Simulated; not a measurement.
# FeO3La, r2SCAN: a self-consistent calculation at fixed positions

Program: an electronic-structure code (development build), plane waves with its own PAW datasets. The cell is a known structure type with other elements put in, at an estimated volume. It was generated, and needn't be a real material.

## Input

Lengths are in Å, energies in eV and positions fractional. Keys for the starting density, mixing and convergence are left out.

```yaml
crystal:
  lattice:
    - [3.94243105, 0.0, 0.0]
    - [0.0, 3.94243105, 0.0]
    - [0.0, 0.0, 3.94243105]
  atoms:
    - { symbol: Fe, position: [0.0, 0.0, 0.0], spin: 5.0 }
    - { symbol: O, position: [0.5, 0.0, 0.0] }
    - { symbol: O, position: [0.0, 0.5, 0.0] }
    - { symbol: O, position: [0.0, 0.0, 0.5] }
    - { symbol: La, position: [0.5, 0.5, 0.5] }
kpoints:
  mp_grid: { grid: [5, 5, 5], shift: [0.0, 0.0, 0.0] }
magnetization:
  spin_polarized: true
scf:
  occupations: { method: fermi_dirac }
hamiltonian:
  pseudopotentials: { kind: paw }
  xc: r2scan
basis:
  ecutwfc: 500
```

## Result

- Free energy: -12461.8397 eV per cell, -2492.3679 eV per atom (its zero depends on the PAW datasets)
- Energy extrapolated to zero smearing: -12461.8119 eV per cell
- Valence electrons: 45
- k-points at the start of the run: 10
- Spin: collinear
- Total spin moment of the cell: about 4.2 μB

Electrons near each atom are the smooth valence density's integral over a sphere (radii in Å: Fe 1.40, O 0.95, La 1.40). The spheres may overlap, only waves up to 11 Å⁻¹ are summed, and the values aren't ionic charges. The spin moments are the program's own, from other spheres that don't overlap.

| Atom | Electrons | Spin moment, μB |
|---|---|---|
| Fe 1 | 16.27 | 3.48 |
| O 2 | 5.73 | 0.14 |
| O 3 | 5.73 | 0.14 |
| O 4 | 5.73 | 0.14 |
| La 5 | 8.02 | -0.01 |

Long-wave Fourier components of the smooth valence density, as the integral over the cell of the density times exp(-iG·r), in electrons:

| h k l | d, Å | Re | Im |
|---|---|---|---|
| 0 0 1 | 3.942 | 12.1 | 0.00 |
| 0 1 0 | 3.942 | 12.1 | 0.00 |
| 1 0 0 | 3.942 | 12.1 | 0.00 |
| 0 1 1 | 2.788 | 9.91 | 0.00 |
| 0 1 -1 | 2.788 | 9.91 | 0.00 |
| 1 0 1 | 2.788 | 9.91 | 0.00 |
| 1 0 -1 | 2.788 | 9.91 | 0.00 |
| 1 1 0 | 2.788 | 9.91 | 0.00 |
| 1 -1 0 | 2.788 | 9.91 | 0.00 |
| 1 1 1 | 2.276 | -3.58 | 0.00 |
| 1 1 -1 | 2.276 | -3.58 | 0.00 |
| 1 -1 1 | 2.276 | -3.58 | 0.00 |
| 1 -1 -1 | 2.276 | -3.58 | 0.00 |
| 0 0 2 | 1.971 | 18.5 | 0.00 |

This state isn't known to be the ground state.
